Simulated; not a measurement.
# O6WCa2Ni, a composed functional: a self-consistent calculation at fixed positions

Program: an electronic-structure code (development build), plane waves with its own PAW datasets. The cell is a known structure type with other elements put in, at an estimated volume. It was generated, and needn't be a real material.

## Input

Lengths are in Å, energies in eV and positions fractional. Keys for the starting density, mixing and convergence are left out.

```yaml
crystal:
  lattice:
    - [0.0, 3.903592, 3.903592]
    - [3.903592, 0.0, 3.903592]
    - [3.903592, 3.903592, 0.0]
  atoms:
    - { symbol: O, position: [0.75, 0.25, 0.25] }
    - { symbol: O, position: [0.25, 0.75, 0.25] }
    - { symbol: O, position: [0.25, 0.75, 0.75] }
    - { symbol: O, position: [0.75, 0.25, 0.75] }
    - { symbol: O, position: [0.25, 0.25, 0.75] }
    - { symbol: O, position: [0.75, 0.75, 0.25] }
    - { symbol: W, position: [0.0, 0.0, 0.0] }
    - { symbol: Ca, position: [0.25, 0.25, 0.25] }
    - { symbol: Ca, position: [0.75, 0.75, 0.75] }
    - { symbol: Ni, position: [0.5, 0.5, 0.5] }
kpoints:
  mp_grid: { grid: [2, 2, 2], shift: [0, 0, 0] }
magnetization:
  spin_polarized: false
scf:
  occupations: { method: fermi_dirac }
hamiltonian:
  pseudopotentials: { kind: paw }
  xc:
    exchange: hjs_pbesol
    correlation: pbesol
    exx: { coeff: 0.34, omega: 0.287 }
basis:
  ecutwfc: 420
```

## Result

The hybrid ran on the mesh above. Its free energy and density were then corrected to a 4×4×4 mesh, by adding the change that a PBEsol run showed between the two meshes.

- Free energy: -23111.9312 eV per cell, -2311.1931 eV per atom (its zero depends on the PAW datasets)
- Valence electrons: 88
- k-points at the start of the run: 3
- Spin: not polarised

Electrons near each atom are the smooth valence density's integral over a sphere (radii in Å: O 0.95, W 1.40, Ca 1.40, Ni 1.38). The spheres may overlap, only waves up to 11 Å⁻¹ are summed, and the values aren't ionic charges.

| Atom | Electrons |
|---|---|
| O 1 | 5.76 |
| O 2 | 5.76 |
| O 3 | 5.76 |
| O 4 | 5.76 |
| O 5 | 5.76 |
| O 6 | 5.76 |
| W 7 | 13.21 |
| Ca 8 | 8.26 |
| Ca 9 | 8.26 |
| Ni 10 | 18.46 |

Long-wave Fourier components of the smooth valence density, as its integral over the cell times exp(-iG·r), in electrons:

| h k l | d, Å | Re | Im |
|---|---|---|---|
| 0 0 1 | 4.508 | -5.70 | 0.00 |
| 0 1 0 | 4.508 | -5.70 | 0.00 |
| 1 0 0 | 4.508 | -5.70 | 0.00 |
| 1 1 1 | 4.508 | -5.70 | 0.00 |
| 0 1 1 | 3.904 | 20.8 | 0.00 |
| 1 0 1 | 3.904 | 20.8 | 0.00 |
| 1 1 0 | 3.904 | 20.8 | 0.00 |
| 0 1 -1 | 2.760 | 21.2 | 0.00 |
| 1 0 -1 | 2.760 | 21.2 | 0.00 |
| 1 1 2 | 2.760 | 21.2 | 0.00 |
| 1 2 1 | 2.760 | 21.2 | 0.00 |
| 1 -1 0 | 2.760 | 21.2 | 0.00 |
| 2 1 1 | 2.760 | 21.2 | 0.00 |
| 0 1 2 | 2.354 | -6.75 | 0.00 |

This state isn't known to be the ground state.
